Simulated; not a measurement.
# TbIrO6Ba2, PBE: a self-consistent calculation at fixed positions

Program: an electronic-structure code (development build), plane waves with its own PAW datasets. The cell is strained, with displaced atoms. It was generated, and needn't be a real material.

## Input

Lengths are in Å, energies in eV and positions fractional. Keys for the starting density, mixing and convergence are left out.

```yaml
crystal:
  lattice:
    - [-0.089071, 4.118642, 4.143901]
    - [4.476859, -0.055618, 4.110448]
    - [4.394717, 4.003047, 0.026524]
  atoms:
    - { symbol: Tb, position: [0.515659, 0.513513, 0.448412] }
    - { symbol: Ir, position: [0.012839, 0.998311, 0.019296] }
    - { symbol: O, position: [0.805709, 0.180706, 0.233347] }
    - { symbol: O, position: [0.222457, 0.79689, 0.215859] }
    - { symbol: O, position: [0.197942, 0.819716, 0.750816] }
    - { symbol: O, position: [0.784173, 0.260284, 0.73898] }
    - { symbol: O, position: [0.219816, 0.273893, 0.765763] }
    - { symbol: O, position: [0.797927, 0.729401, 0.253519] }
    - { symbol: Ba, position: [0.250315, 0.313635, 0.205414] }
    - { symbol: Ba, position: [0.723008, 0.76682, 0.729369] }
kpoints:
  mp_grid: { grid: [4, 4, 4], shift: [0.0, 0.5, 0.5] }
magnetization:
  spin_polarized: false
scf:
  occupations: { method: fermi_dirac }
  lower_state_search: "off"
hamiltonian:
  pseudopotentials: { kind: paw }
  xc: pbe
basis:
  ecutwfc: 420
```

## Result

- Free energy: -37182.6208 eV per cell, -3718.2621 eV per atom (its zero depends on the PAW datasets)
- Energy extrapolated to zero smearing: -37182.2028 eV per cell
- Valence electrons: 92
- k-points at the start of the run: 32
- Spin: not polarised

Electrons near each atom are the smooth valence density's integral over a sphere (radii in Å: Tb 1.40, Ir 1.40, O 0.95, Ba 1.40). The spheres may overlap, only waves up to 11 Å⁻¹ are summed, and the values aren't ionic charges.

| Atom | Electrons |
|---|---|
| Tb 1 | 17.14 |
| Ir 2 | 17.50 |
| O 3 | 5.81 |
| O 4 | 5.98 |
| O 5 | 5.62 |
| O 6 | 5.62 |
| O 7 | 5.66 |
| O 8 | 5.72 |
| Ba 9 | 7.38 |
| Ba 10 | 7.38 |

Long-wave Fourier components of the smooth valence density, as the integral over the cell of the density times exp(-iG·r), in electrons:

| h k l | d, Å | Re | Im |
|---|---|---|---|
| 1 0 0 | 4.959 | 5.53 | 0.12 |
| 0 1 0 | 4.904 | 0.70 | 1.62 |
| 1 1 1 | 4.827 | 4.03 | -4.52 |
| 0 0 1 | 4.783 | 1.48 | -5.89 |
| 0 1 1 | 4.478 | 27.2 | 1.06 |
| 1 1 0 | 4.114 | 26.0 | -3.18 |
| 1 0 1 | 4.086 | 25.7 | -4.33 |
| 1 -1 0 | 3.080 | 21.8 | -0.39 |
| 1 0 -1 | 3.031 | 19.0 | -6.26 |
| 1 2 1 | 3.027 | 20.1 | -3.67 |
| 1 1 2 | 2.960 | 17.2 | 0.70 |
| 2 1 1 | 2.920 | 18.8 | 1.15 |
| 0 1 -1 | 2.878 | 16.3 | -4.13 |
| 1 -1 -1 | 2.690 | -2.19 | 4.27 |

This state isn't known to be the ground state. Spin polarisation was switched off, and a magnetic state may lie much lower.
